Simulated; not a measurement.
# AlTiCu2Zr2Cr4, r2SCAN: a self-consistent calculation at fixed positions

Program: an electronic-structure code (development build), plane waves with its own PAW datasets. The cell is a stack of two films. It was generated, and needn't be a real material.

## Input

Lengths are in Å, energies in eV and positions fractional. Keys for the starting density, mixing and convergence are left out.

```yaml
crystal:
  lattice:
    - [4.79461, 0.012037, -0.025928]
    - [2.40773, 4.131167, 0.016556]
    - [-0.048046, 0.063166, 8.776572]
  atoms:
    - { symbol: Al, position: [0.145603, 0.228542, 0.128165], spin: 0.0 }
    - { symbol: Ti, position: [0.859916, 0.827758, 0.2989], spin: 1.0 }
    - { symbol: Cu, position: [0.514367, 0.537752, 0.198343], spin: -1.0 }
    - { symbol: Cu, position: [0.83028, 0.885874, 0.033276], spin: 1.0 }
    - { symbol: Zr, position: [0.614638, 0.901738, 0.719058], spin: 0.0 }
    - { symbol: Zr, position: [0.99571, 0.196169, 0.85844], spin: 0.0 }
    - { symbol: Cr, position: [0.174821, 0.366217, 0.489834], spin: -3.0 }
    - { symbol: Cr, position: [0.66618, 0.377263, 0.481999], spin: 3.0 }
    - { symbol: Cr, position: [0.337504, 0.56888, 0.794358], spin: -3.0 }
    - { symbol: Cr, position: [0.163906, 0.850571, 0.511675], spin: 3.0 }
kpoints:
  mp_grid: { grid: [4, 5, 2], shift: [0.5, 0.0, 0.0] }
magnetization:
  spin_polarized: true
scf:
  occupations: { method: fermi_dirac }
hamiltonian:
  pseudopotentials: { kind: paw }
  xc: r2scan
basis:
  ecutwfc: 500
```

## Result

- Free energy: -38221.7413 eV per cell, -3822.1741 eV per atom (its zero depends on the PAW datasets)
- Energy extrapolated to zero smearing: -38221.6073 eV per cell
- Valence electrons: 133
- k-points at the start of the run: 20
- Spin: collinear
- Total spin moment of the cell: about -1.0 μB

Electrons near each atom are the smooth valence density's integral over a sphere (radii in Å: Al 1.40, Ti 1.40, Cu 1.40, Zr 1.40, Cr 1.40). The spheres may overlap, only waves up to 11 Å⁻¹ are summed, and the values aren't ionic charges. The spin moments are the program's own, from other spheres that don't overlap.

| Atom | Electrons | Spin moment, μB |
|---|---|---|
| Al 1 | 1.99 | 0.04 |
| Ti 2 | 10.91 | -0.05 |
| Cu 3 | 18.38 | 0.01 |
| Cu 4 | 18.62 | 0.01 |
| Zr 5 | 10.12 | 0.32 |
| Zr 6 | 10.28 | 0.38 |
| Cr 7 | 13.60 | -2.30 |
| Cr 8 | 13.54 | 2.27 |
| Cr 9 | 13.31 | -2.99 |
| Cr 10 | 13.78 | 0.91 |

Long-wave Fourier components of the smooth valence density, as its integral over the cell times exp(-iG·r), in electrons:

| h k l | d, Å | Re | Im |
|---|---|---|---|
| 0 0 1 | 8.775 | -9.12 | -3.09 |
| 0 0 2 | 4.388 | 9.02 | 0.53 |
| 1 1 0 | 4.154 | 23.1 | 16.4 |
| 1 0 0 | 4.136 | -0.44 | 7.84 |
| 0 1 0 | 4.125 | -8.94 | 16.0 |
| 1 0 -1 | 3.765 | -14.4 | 14.3 |
| 1 1 -1 | 3.758 | -7.26 | 15.1 |
| 0 1 1 | 3.754 | 18.9 | 19.8 |
| 1 1 1 | 3.752 | 1.19 | 2.52 |
| 1 0 1 | 3.717 | 15.2 | 21.1 |
| 0 1 -1 | 3.712 | 4.73 | 2.51 |
| 1 0 -2 | 3.035 | 20.0 | -11.2 |
| 0 1 2 | 3.027 | 23.6 | -11.9 |
| 1 1 -2 | 3.020 | -5.90 | 7.00 |

This state isn't known to be the ground state.
